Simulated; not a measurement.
# KS2In, BLYP: a self-consistent calculation at fixed positions

Program: an electronic-structure code (development build), plane waves with its own PAW datasets. The cell is a known structure type with other elements put in, at an estimated volume. It was generated, and needn't be a real material.

## Input

Lengths are in Å, energies in eV and positions fractional. Keys for the starting density, mixing and convergence are left out.

```yaml
crystal:
  lattice:
    - [3.69258, 0.0, 0.0]
    - [-1.84629, 3.197875, 0.0]
    - [-1.84629, 1.065958, 8.589192]
  atoms:
    - { symbol: K, position: [0.5, 0.5, 0.5] }
    - { symbol: S, position: [0.264, 0.736, 0.792] }
    - { symbol: S, position: [0.736, 0.264, 0.208] }
    - { symbol: In, position: [0.0, 0.0, 0.0] }
kpoints:
  mp_grid: { grid: [6, 6, 2], shift: [0.0, 0.0, 0.0] }
magnetization:
  spin_polarized: false
scf:
  occupations: { method: gaussian, width: 0.0523 }
  lower_state_search: "off"
hamiltonian:
  pseudopotentials: { kind: paw }
  xc: blyp
basis:
  ecutwfc: 420
```

## Result

- Free energy: -8973.2474 eV per cell, -2243.3119 eV per atom (its zero depends on the PAW datasets)
- Energy extrapolated to zero smearing: -8973.2474 eV per cell
- Valence electrons: 34
- k-points at the start of the run: 26
- Spin: not polarised

Electrons near each atom are the smooth valence density's integral over a sphere (radii in Å: K 1.40, S 1.32, In 1.40). The spheres may overlap, only waves up to 11 Å⁻¹ are summed, and the values aren't ionic charges.

| Atom | Electrons |
|---|---|
| K 1 | 7.84 |
| S 2 | 5.25 |
| S 3 | 5.25 |
| In 4 | 11.25 |

Long-wave Fourier components of the smooth valence density, as the integral over the cell of the density times exp(-iG·r), in electrons:

| h k l | d, Å | Re | Im |
|---|---|---|---|
| 0 0 1 | 8.589 | 6.72 | 0.00 |
| 0 0 2 | 4.295 | 8.62 | 0.00 |
| 1 0 0 | 3.174 | 2.04 | 0.00 |
| 1 -1 -1 | 3.174 | 2.04 | 0.00 |
| 0 1 0 | 3.174 | 2.04 | 0.00 |
| 1 0 -1 | 3.104 | 7.40 | 0.00 |
| 1 -1 0 | 3.104 | 7.40 | 0.00 |
| 0 1 1 | 3.104 | 7.40 | 0.00 |
| 1 0 1 | 2.864 | 16.7 | 0.00 |
| 1 -1 -2 | 2.864 | 16.7 | 0.00 |
| 0 1 -1 | 2.864 | 16.7 | 0.00 |
| 0 0 3 | 2.863 | -1.09 | 0.00 |
| 0 1 2 | 2.717 | 0.42 | 0.00 |
| 1 0 -2 | 2.717 | 0.42 | 0.00 |

This state isn't known to be the ground state.
